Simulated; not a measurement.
# O6B2Sc2, PBE: a self-consistent calculation at fixed positions

Program: an electronic-structure code (development build), plane waves with its own PAW datasets. The cell is strained, with displaced atoms. It was generated, and needn't be a real material. It carries a charge of +1 e.

## Input

Lengths are in Å, energies in eV and positions fractional. Keys for the starting density, mixing and convergence are left out.

```yaml
crystal:
  lattice:
    - [4.693526, -0.03127, -0.052412]
    - [-2.373844, 4.120279, 0.115613]
    - [-2.411948, 1.494466, 5.319949]
  atoms:
    - { symbol: O, position: [0.984613, 0.771152, 0.726283] }
    - { symbol: O, position: [0.283093, 0.469483, 0.760518] }
    - { symbol: O, position: [0.560547, 0.050722, 0.765346] }
    - { symbol: O, position: [0.023565, 0.261021, 0.245234] }
    - { symbol: O, position: [0.761148, 0.575414, 0.243188] }
    - { symbol: O, position: [0.466248, 0.982162, 0.252483] }
    - { symbol: B, position: [0.254019, 0.727921, 0.784234] }
    - { symbol: B, position: [0.74247, 0.217334, 0.264733] }
    - { symbol: Sc, position: [0.988587, 0.003639, 0.979641] }
    - { symbol: Sc, position: [0.508886, 0.530706, 0.444911] }
kpoints:
  mp_grid: { grid: [5, 5, 4], shift: [0.5, 0.5, 0.0] }
magnetization:
  spin_polarized: false
scf:
  occupations: { method: fermi_dirac, width: 0.0829 }
  lower_state_search: "off"
hamiltonian:
  pseudopotentials: { kind: paw }
  xc: pbe
total_charge: 1
basis:
  ecutwfc: 420
```

## Result

- Free energy: -8007.4734 eV per cell, -800.7473 eV per atom (its zero depends on the PAW datasets)
- Energy extrapolated to zero smearing: -8007.4057 eV per cell
- Valence electrons: 63
- k-points at the start of the run: 51
- Spin: not polarised

Electrons near each atom are the smooth valence density's integral over a sphere (radii in Å: O 0.95, B 1.15, Sc 1.40). The spheres may overlap, only waves up to 11 Å⁻¹ are summed, and the values aren't ionic charges.

| Atom | Electrons |
|---|---|
| O 1 | 5.90 |
| O 2 | 5.78 |
| O 3 | 5.76 |
| O 4 | 5.94 |
| O 5 | 5.77 |
| O 6 | 6.06 |
| B 7 | 5.46 |
| B 8 | 5.91 |
| Sc 9 | 9.87 |
| Sc 10 | 9.90 |

Long-wave Fourier components of the smooth valence density, as the integral over the cell of the density times exp(-iG·r), in electrons:

| h k l | d, Å | Re | Im |
|---|---|---|---|
| 0 0 1 | 5.259 | 1.08 | -2.02 |
| 1 -1 -1 | 4.003 | -0.18 | 1.65 |
| 0 1 0 | 3.929 | 0.98 | 1.58 |
| 1 0 0 | 3.926 | -0.42 | 1.66 |
| 0 1 1 | 3.704 | 6.55 | 1.02 |
| 1 0 -1 | 3.600 | 4.02 | -2.52 |
| 1 -1 0 | 3.577 | 6.70 | 2.02 |
| 1 -1 -2 | 2.900 | 19.2 | -2.80 |
| 1 0 1 | 2.830 | 17.7 | 1.75 |
| 0 1 -1 | 2.784 | 16.5 | -4.39 |
| 0 0 2 | 2.630 | -16.5 | 5.23 |
| 0 1 2 | 2.554 | 1.12 | -0.91 |
| 1 0 -2 | 2.486 | 0.84 | 4.40 |
| 1 -1 1 | 2.453 | 0.03 | 0.13 |

This state isn't known to be the ground state.
